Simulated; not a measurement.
# C6Yb2Al6, r2SCAN: a self-consistent calculation at fixed positions

Program: an electronic-structure code (development build), plane waves with its own PAW datasets. The cell is a known structure type with other elements put in, then strained and with its atoms displaced. It was generated, and needn't be a real material.

## Input

Lengths are in Å, energies in eV and positions fractional. Keys for the starting density, mixing and convergence are left out.

```yaml
crystal:
  lattice:
    - [3.383088, 0.00617, -0.061601]
    - [-1.6862, 2.868716, 0.029847]
    - [-0.308024, -0.005507, 17.193843]
  atoms:
    - { symbol: C, position: [0.335861, 0.668563, 0.234684] }
    - { symbol: C, position: [0.660474, 0.353166, 0.730672] }
    - { symbol: C, position: [0.390071, 0.681734, 0.599669] }
    - { symbol: C, position: [0.602585, 0.332972, 0.086048] }
    - { symbol: C, position: [0.339754, 0.765508, 0.911072] }
    - { symbol: C, position: [0.708584, 0.361167, 0.409174] }
    - { symbol: Yb, position: [0.991102, 0.978032, 0.993139] }
    - { symbol: Yb, position: [0.922501, 0.908135, 0.515574] }
    - { symbol: Al, position: [0.348249, 0.656671, 0.10954] }
    - { symbol: Al, position: [0.637473, 0.306056, 0.632898] }
    - { symbol: Al, position: [0.336206, 0.708378, 0.376454] }
    - { symbol: Al, position: [0.780655, 0.369758, 0.869475] }
    - { symbol: Al, position: [0.347979, 0.632263, 0.762019] }
    - { symbol: Al, position: [0.71637, 0.419128, 0.24842] }
kpoints:
  mp_grid: { grid: [6, 6, 1], shift: [0.5, 0.0, 0.5] }
magnetization:
  spin_polarized: false
scf:
  occupations: { method: fermi_dirac }
  lower_state_search: standard
hamiltonian:
  pseudopotentials: { kind: paw }
  xc: r2scan
basis:
  ecutwfc: 500
```

## Result

- Free energy: -32361.8721 eV per cell, -2311.5623 eV per atom (its zero depends on the PAW datasets)
- Energy extrapolated to zero smearing: -32361.7011 eV per cell
- Valence electrons: 90
- k-points at the start of the run: 18
- Spin: not polarised

Electrons near each atom are the smooth valence density's integral over a sphere (radii in Å: C 1.06, Yb 1.40, Al 1.40). The spheres may overlap, only waves up to 11 Å⁻¹ are summed, and the values aren't ionic charges.

| Atom | Electrons |
|---|---|
| C 1 | 4.01 |
| C 2 | 4.17 |
| C 3 | 4.06 |
| C 4 | 4.04 |
| C 5 | 4.05 |
| C 6 | 3.90 |
| Yb 7 | 22.55 |
| Yb 8 | 22.43 |
| Al 9 | 3.18 |
| Al 10 | 3.71 |
| Al 11 | 2.74 |
| Al 12 | 3.03 |
| Al 13 | 2.85 |
| Al 14 | 2.91 |

Long-wave Fourier components of the smooth valence density, as the integral over the cell of the density times exp(-iG·r), in electrons:

| h k l | d, Å | Re | Im |
|---|---|---|---|
| 0 0 1 | 17.185 | 0.64 | 3.93 |
| 0 0 2 | 8.593 | 38.8 | -3.90 |
| 0 0 3 | 5.729 | 2.05 | 8.10 |
| 0 0 4 | 4.296 | 32.1 | -1.59 |
| 0 0 5 | 3.437 | 1.86 | 10.3 |
| 1 0 0 | 2.919 | 21.0 | 8.76 |
| 1 -1 0 | 2.909 | 24.3 | -3.89 |
| 1 0 -1 | 2.893 | 2.65 | -9.82 |
| 1 -1 -1 | 2.883 | -0.81 | -2.45 |
| 0 1 0 | 2.872 | 21.7 | 11.9 |
| 0 0 6 | 2.864 | 14.8 | -7.29 |
| 1 0 1 | 2.863 | 0.20 | -6.68 |
| 1 -1 1 | 2.854 | 0.15 | 1.23 |
| 0 1 -1 | 2.833 | 4.69 | -8.62 |

This state isn't known to be the ground state.
